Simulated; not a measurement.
# Tb3InO, r2SCAN: a self-consistent calculation at fixed positions

Program: an electronic-structure code (development build), plane waves with its own PAW datasets. The cell is a known structure type with other elements put in, then strained and with its atoms displaced. It was generated, and needn't be a real material.

## Input

Lengths are in Å, energies in eV and positions fractional. Keys for the starting density, mixing and convergence are left out.

```yaml
crystal:
  lattice:
    - [4.838564, -0.014611, -0.021296]
    - [-0.014611, 4.875913, -0.004021]
    - [-0.021296, -0.004021, 4.87726]
  atoms:
    - { symbol: Tb, position: [0.019829, 0.525319, 0.47186] }
    - { symbol: Tb, position: [0.517163, 0.985014, 0.425401] }
    - { symbol: Tb, position: [0.523084, 0.549096, 0.956477] }
    - { symbol: In, position: [0.946432, 0.970488, 0.966557] }
    - { symbol: O, position: [0.49708, 0.457811, 0.499421] }
kpoints:
  mp_grid: { grid: [4, 4, 4], shift: [0.0, 0.0, 0.0] }
magnetization:
  spin_polarized: false
scf:
  occupations: { method: fermi_dirac }
hamiltonian:
  pseudopotentials: { kind: paw }
  xc: r2scan
basis:
  ecutwfc: 500
```

## Result

- Free energy: -36038.9982 eV per cell, -7207.7996 eV per atom (its zero depends on the PAW datasets)
- Energy extrapolated to zero smearing: -36038.7844 eV per cell
- Valence electrons: 76
- k-points at the start of the run: 36
- Spin: not polarised

Electrons near each atom are the smooth valence density's integral over a sphere (radii in Å: Tb 1.40, In 1.40, O 0.95). The spheres may overlap, only waves up to 11 Å⁻¹ are summed, and the values aren't ionic charges.

| Atom | Electrons |
|---|---|
| Tb 1 | 16.88 |
| Tb 2 | 16.91 |
| Tb 3 | 16.94 |
| In 4 | 11.63 |
| O 5 | 5.72 |

Long-wave Fourier components of the smooth valence density, as its integral over the cell times exp(-iG·r), in electrons:

| h k l | d, Å | Re | Im |
|---|---|---|---|
| 0 0 1 | 4.877 | -9.03 | -3.28 |
| 0 1 0 | 4.876 | -9.26 | 9.07 |
| 1 0 0 | 4.838 | -10.6 | 5.32 |
| 0 1 -1 | 3.451 | 2.65 | 8.56 |
| 1 0 -1 | 3.450 | 0.08 | 3.22 |
| 0 1 1 | 3.445 | 1.73 | -1.58 |
| 1 -1 0 | 3.445 | 0.45 | 4.31 |
| 1 1 0 | 3.424 | -1.60 | 3.76 |
| 1 0 1 | 3.420 | -1.36 | 6.70 |
| 1 -1 -1 | 2.820 | 33.4 | -8.98 |
| 1 1 -1 | 2.812 | 30.4 | -16.4 |
| 1 -1 1 | 2.807 | 33.8 | 13.4 |
| 1 1 1 | 2.793 | 32.6 | 5.17 |
| 0 0 2 | 2.439 | 32.6 | 18.7 |

This state isn't known to be the ground state.
